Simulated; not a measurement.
# NSiH5, a composed functional: a self-consistent calculation at fixed positions

Program: an electronic-structure code (development build), plane waves with its own PAW datasets. The system is an isolated atom, molecule or cluster in a periodic box.

## Input

Lengths are in Å, energies in eV and positions fractional. Keys for the starting density, mixing and convergence are left out.

```yaml
crystal:
  lattice:
    - [14.098816, 0.0, 0.0]
    - [0.0, 14.607513, 0.0]
    - [0.0, 0.0, 13.871932]
  atoms:
    - { symbol: "N", position: [0.575618732, 0.448480999, 0.506943932] }
    - { symbol: Si, position: [0.465623593, 0.511189388, 0.494362911] }
    - { symbol: H, position: [0.561166249, 0.396854436, 0.558860645] }
    - { symbol: H, position: [0.588826727, 0.410772882, 0.443781735] }
    - { symbol: H, position: [0.491187641, 0.603145564, 0.475265104] }
    - { symbol: H, position: [0.411173273, 0.50676157, 0.582101725] }
    - { symbol: H, position: [0.414718144, 0.472213505, 0.417898275] }
kpoints:
  mp_grid: { grid: [1, 1, 1], shift: [0.0, 0.0, 0.0] }
magnetization:
  spin_polarized: false
scf:
  occupations: { method: fermi_dirac }
  lower_state_search: "off"
hamiltonian:
  pseudopotentials: { kind: paw }
  xc:
    exchange: { pbe: { weight: 1.0, kappa: 0.574, mu: 0.2001 } }
    correlation: lyp
basis:
  ecutwfc: 420
```

## Result

- Free energy: -1093.0272 eV per cell, -156.1467 eV per atom (its zero depends on the PAW datasets)
- Energy extrapolated to zero smearing: -1093.0272 eV per cell
- Valence electrons: 14
- k-points at the start of the run: 1
- Spin: not polarised

Electrons near each atom are the smooth valence density's integral over a sphere (radii in Å: N 1.02, Si 1.40, H 0.66). The spheres may overlap, only waves up to 11 Å⁻¹ are summed, and the values aren't ionic charges.

| Atom | Electrons |
|---|---|
| N 1 | 5.25 |
| Si 2 | 4.43 |
| H 3 | 0.88 |
| H 4 | 0.89 |
| H 5 | 0.77 |
| H 6 | 0.75 |
| H 7 | 0.78 |

Long-wave Fourier components of the smooth valence density, as its integral over the cell times exp(-iG·r), in electrons:

| h k l | d, Å | Re | Im |
|---|---|---|---|
| 0 1 0 | 14.607 | -12.8 | -1.87 |
| 1 0 0 | 14.099 | -12.4 | 1.29 |
| 0 0 1 | 13.872 | -13.2 | -0.03 |
| 1 1 0 | 10.144 | 12.5 | 0.47 |
| 1 -1 0 | 10.144 | 10.2 | -2.60 |
| 0 1 1 | 10.059 | 12.2 | 1.78 |
| 0 1 -1 | 10.059 | 12.0 | 1.76 |
| 1 0 1 | 9.888 | 11.6 | -1.35 |
| 1 0 -1 | 9.888 | 11.8 | -1.44 |
| 1 1 1 | 8.188 | -11.8 | -0.23 |
| 1 1 -1 | 8.188 | -11.8 | -0.33 |
| 1 -1 1 | 8.188 | -9.33 | 2.53 |
| 1 -1 -1 | 8.188 | -9.75 | 2.73 |
| 0 2 0 | 7.304 | 9.73 | 3.34 |

This state isn't known to be the ground state.
